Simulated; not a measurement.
# Cl12Ti4, PBE: a self-consistent calculation at fixed positions

Program: an electronic-structure code (development build), plane waves with its own PAW datasets. The cell is disordered. It was generated, and needn't be a real material.

## Input

Lengths are in Å, energies in eV and positions fractional. Keys for the starting density, mixing and convergence are left out.

```yaml
crystal:
  lattice:
    - [6.98733, 0.010111, 0.067325]
    - [-0.462173, 7.525841, -0.248998]
    - [-0.112552, 1.942473, 7.717412]
  atoms:
    - { symbol: Cl, position: [0.956641, 0.493592, 0.002232] }
    - { symbol: Cl, position: [0.293421, 0.029289, 0.863263] }
    - { symbol: Cl, position: [0.66659, 0.233201, 0.067857] }
    - { symbol: Cl, position: [0.638775, 0.526763, 0.228825] }
    - { symbol: Cl, position: [0.311258, 0.353168, 0.366438] }
    - { symbol: Cl, position: [0.579661, 0.757017, 0.928508] }
    - { symbol: Cl, position: [0.951681, 0.845967, 0.831675] }
    - { symbol: Cl, position: [0.950194, 0.247381, 0.781616] }
    - { symbol: Cl, position: [0.118327, 0.048185, 0.541397] }
    - { symbol: Cl, position: [0.367044, 0.383692, 0.883233] }
    - { symbol: Cl, position: [0.927382, 0.347543, 0.396653] }
    - { symbol: Cl, position: [0.60515, 0.474323, 0.583209] }
    - { symbol: Ti, position: [0.138003, 0.624293, 0.589631] }
    - { symbol: Ti, position: [0.918779, 0.90246, 0.209992] }
    - { symbol: Ti, position: [0.626708, 0.055912, 0.592947] }
    - { symbol: Ti, position: [0.417536, 0.886263, 0.246305] }
kpoints:
  mp_grid: { grid: [3, 3, 3], shift: [0.0, 0.0, 0.0] }
magnetization:
  spin_polarized: false
scf:
  occupations: { method: fermi_dirac }
  lower_state_search: "off"
hamiltonian:
  pseudopotentials: { kind: paw }
  xc: pbe
basis:
  ecutwfc: 420
```

## Result

- Free energy: -22944.2055 eV per cell, -1434.0128 eV per atom (its zero depends on the PAW datasets)
- Energy extrapolated to zero smearing: -22943.7439 eV per cell
- Valence electrons: 132
- k-points at the start of the run: 14
- Spin: not polarised

Electrons near each atom are the smooth valence density's integral over a sphere (radii in Å: Cl 1.28, Ti 1.40). The spheres may overlap, only waves up to 11 Å⁻¹ are summed, and the values aren't ionic charges.

| Atom | Electrons |
|---|---|
| Cl 1 | 6.03 |
| Cl 2 | 6.07 |
| Cl 3 | 6.05 |
| Cl 4 | 6.02 |
| Cl 5 | 6.06 |
| Cl 6 | 6.06 |
| Cl 7 | 6.07 |
| Cl 8 | 6.07 |
| Cl 9 | 6.07 |
| Cl 10 | 6.02 |
| Cl 11 | 6.07 |
| Cl 12 | 6.04 |
| Ti 13 | 10.12 |
| Ti 14 | 10.18 |
| Ti 15 | 10.12 |
| Ti 16 | 10.20 |

Long-wave Fourier components of the smooth valence density, as its integral over the cell times exp(-iG·r), in electrons:

| h k l | d, Å | Re | Im |
|---|---|---|---|
| 0 0 1 | 7.777 | -4.07 | 1.30 |
| 0 1 0 | 7.359 | 5.08 | -1.76 |
| 1 0 0 | 6.975 | 1.72 | 3.92 |
| 0 1 1 | 6.022 | 7.29 | 4.46 |
| 1 -1 0 | 5.223 | -4.93 | -1.57 |
| 1 0 1 | 5.215 | 2.84 | 13.0 |
| 1 0 -1 | 5.171 | -8.14 | 1.21 |
| 1 1 0 | 4.916 | 1.75 | 2.37 |
| 0 1 -1 | 4.855 | -4.44 | 5.91 |
| 1 -1 -1 | 4.658 | 9.10 | -1.65 |
| 1 1 1 | 4.464 | -12.1 | -7.28 |
| 1 -1 1 | 4.072 | 6.04 | -6.82 |
| 1 1 -1 | 3.903 | 3.51 | -4.81 |
| 0 0 2 | 3.889 | -2.55 | -2.92 |

This state isn't known to be the ground state.
